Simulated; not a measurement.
# MoHg2O8, r2SCAN: a self-consistent calculation at fixed positions

Program: an electronic-structure code (development build), plane waves with its own PAW datasets. The cell is a crystal's, with a point defect. It was generated, and needn't be a real material.

## Input

Lengths are in Å, energies in eV and positions fractional. Keys for the starting density, mixing and convergence are left out.

```yaml
crystal:
  lattice:
    - [4.814861, 0.07271, -0.066507]
    - [0.088806, 6.043006, -0.051698]
    - [-0.09655, -0.044523, 5.233575]
  atoms:
    - { symbol: Mo, position: [0.999013, 0.183694, 0.739842] }
    - { symbol: Hg, position: [0.511623, 0.686452, 0.753488] }
    - { symbol: Hg, position: [0.502779, 0.312622, 0.24945] }
    - { symbol: O, position: [0.249967, 0.615609, 0.405607] }
    - { symbol: O, position: [0.756458, 0.633766, 0.109383] }
    - { symbol: O, position: [0.740899, 0.367621, 0.595525] }
    - { symbol: O, position: [0.263399, 0.378185, 0.907645] }
    - { symbol: O, position: [0.785816, 0.890192, 0.541075] }
    - { symbol: O, position: [0.196011, 0.89731, 0.951419] }
    - { symbol: O, position: [0.220663, 0.114603, 0.439346] }
    - { symbol: O, position: [0.795929, 0.113359, 0.071007] }
kpoints:
  mp_grid: { grid: [4, 3, 4], shift: [0.5, 0.0, 0.5] }
magnetization:
  spin_polarized: false
scf:
  occupations: { method: methfessel_paxton, width: 0.0268 }
  lower_state_search: "off"
hamiltonian:
  pseudopotentials: { kind: paw }
  xc: r2scan
total_charge: 2
basis:
  ecutwfc: 500
```

## Result

- Free energy: -37161.7505 eV per cell, -3378.3410 eV per atom (its zero depends on the PAW datasets)
- Energy extrapolated to zero smearing: -37161.7507 eV per cell
- Valence electrons: 100
- k-points at the start of the run: 24
- Spin: not polarised

Electrons near each atom are the smooth valence density's integral over a sphere (radii in Å: Mo 1.40, Hg 1.40, O 0.95). The spheres may overlap, only waves up to 11 Å⁻¹ are summed, and the values aren't ionic charges.

| Atom | Electrons |
|---|---|
| Mo 1 | 12.85 |
| Hg 2 | 18.28 |
| Hg 3 | 18.47 |
| O 4 | 5.17 |
| O 5 | 5.15 |
| O 6 | 5.65 |
| O 7 | 5.53 |
| O 8 | 5.23 |
| O 9 | 5.24 |
| O 10 | 5.45 |
| O 11 | 5.41 |

Long-wave Fourier components of the smooth valence density, as its integral over the cell times exp(-iG·r), in electrons:

| h k l | d, Å | Re | Im |
|---|---|---|---|
| 0 1 0 | 6.040 | -7.18 | -11.0 |
| 0 0 1 | 5.231 | -0.73 | 8.91 |
| 1 0 0 | 4.811 | -16.8 | 1.52 |
| 0 1 -1 | 3.987 | 14.8 | -2.03 |
| 0 1 1 | 3.923 | -14.9 | 3.97 |
| 1 1 0 | 3.818 | 17.8 | -7.32 |
| 1 -1 0 | 3.711 | 19.8 | 7.28 |
| 1 0 -1 | 3.599 | 0.20 | -8.58 |
| 1 0 1 | 3.486 | -0.15 | 7.17 |
| 1 1 -1 | 3.138 | -29.2 | -2.65 |
| 1 -1 -1 | 3.047 | 28.7 | -4.33 |
| 1 1 1 | 3.033 | 29.5 | 3.06 |
| 0 2 0 | 3.020 | -19.4 | -5.58 |
| 1 -1 1 | 3.006 | -27.2 | 3.21 |

This state isn't known to be the ground state.
